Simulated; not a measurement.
# BaGeAg2Se4, r2SCAN: a self-consistent calculation at fixed positions

Program: an electronic-structure code (development build), plane waves with its own PAW datasets. The cell is a crystal's, with a point defect. It was generated, and needn't be a real material. It carries a charge of -2 e.

## Input

Lengths are in Å, energies in eV and positions fractional. Keys for the starting density, mixing and convergence are left out.

```yaml
crystal:
  lattice:
    - [-3.436382, 3.563815, 4.117373]
    - [3.14416, -3.618255, 3.916952]
    - [3.619669, 3.792157, -4.16634]
  atoms:
    - { symbol: Ba, position: [0.006558, 0.999573, 0.99056] }
    - { symbol: Ge, position: [0.509115, 0.498729, 0.999333] }
    - { symbol: Ag, position: [0.67662, 0.208018, 0.514163] }
    - { symbol: Ag, position: [0.321895, 0.815308, 0.522298] }
    - { symbol: Se, position: [0.527394, 0.538497, 0.411022] }
    - { symbol: Se, position: [0.122481, 0.142654, 0.582693] }
    - { symbol: Se, position: [0.508275, 0.889059, 0.013965] }
    - { symbol: Se, position: [0.853173, 0.432715, 0.970213] }
kpoints:
  mp_grid: { grid: [4, 4, 4], shift: [0.0, 0.0, 0.0] }
magnetization:
  spin_polarized: false
scf:
  occupations: { method: tetrahedron }
  lower_state_search: "off"
hamiltonian:
  pseudopotentials: { kind: paw }
  xc: r2scan
total_charge: -2
basis:
  ecutwfc: 500
```

## Result

- Free energy: -47372.2393 eV per cell, -5921.5299 eV per atom (its zero depends on the PAW datasets)
- Valence electrons: 128
- k-points at the start of the run: 36
- Spin: not polarised

Electrons near each atom are the smooth valence density's integral over a sphere (radii in Å: Ba 1.40, Ge 1.40, Ag 1.40, Se 1.40). The spheres may overlap, only waves up to 11 Å⁻¹ are summed, and the values aren't ionic charges.

| Atom | Electrons |
|---|---|
| Ba 1 | 7.44 |
| Ge 2 | 13.15 |
| Ag 3 | 18.29 |
| Ag 4 | 18.24 |
| Se 5 | 15.36 |
| Se 6 | 15.25 |
| Se 7 | 15.29 |
| Se 8 | 15.39 |

Long-wave Fourier components of the smooth valence density, as the integral over the cell of the density times exp(-iG·r), in electrons:

| h k l | d, Å | Re | Im |
|---|---|---|---|
| 0 1 -1 | 5.446 | -22.6 | 0.86 |
| 1 0 0 | 5.389 | -29.3 | 4.92 |
| 1 0 -1 | 5.356 | 1.54 | 4.74 |
| 0 0 1 | 5.097 | -10.3 | 5.03 |
| 0 1 0 | 4.986 | -1.62 | -5.15 |
| 1 -1 0 | 4.850 | -8.49 | 1.96 |
| 1 1 -1 | 4.009 | -32.4 | -0.07 |
| 1 -1 1 | 3.674 | 4.47 | -2.83 |
| 1 -1 -1 | 3.372 | 0.77 | 6.15 |
| 1 1 -2 | 3.251 | 28.7 | -34.1 |
| 2 0 -1 | 3.161 | 27.3 | 30.0 |
| 0 1 -2 | 3.098 | 5.74 | 21.2 |
| 1 1 0 | 3.060 | 29.0 | -34.8 |
| 0 2 -1 | 3.023 | 34.3 | 37.0 |

This state isn't known to be the ground state.
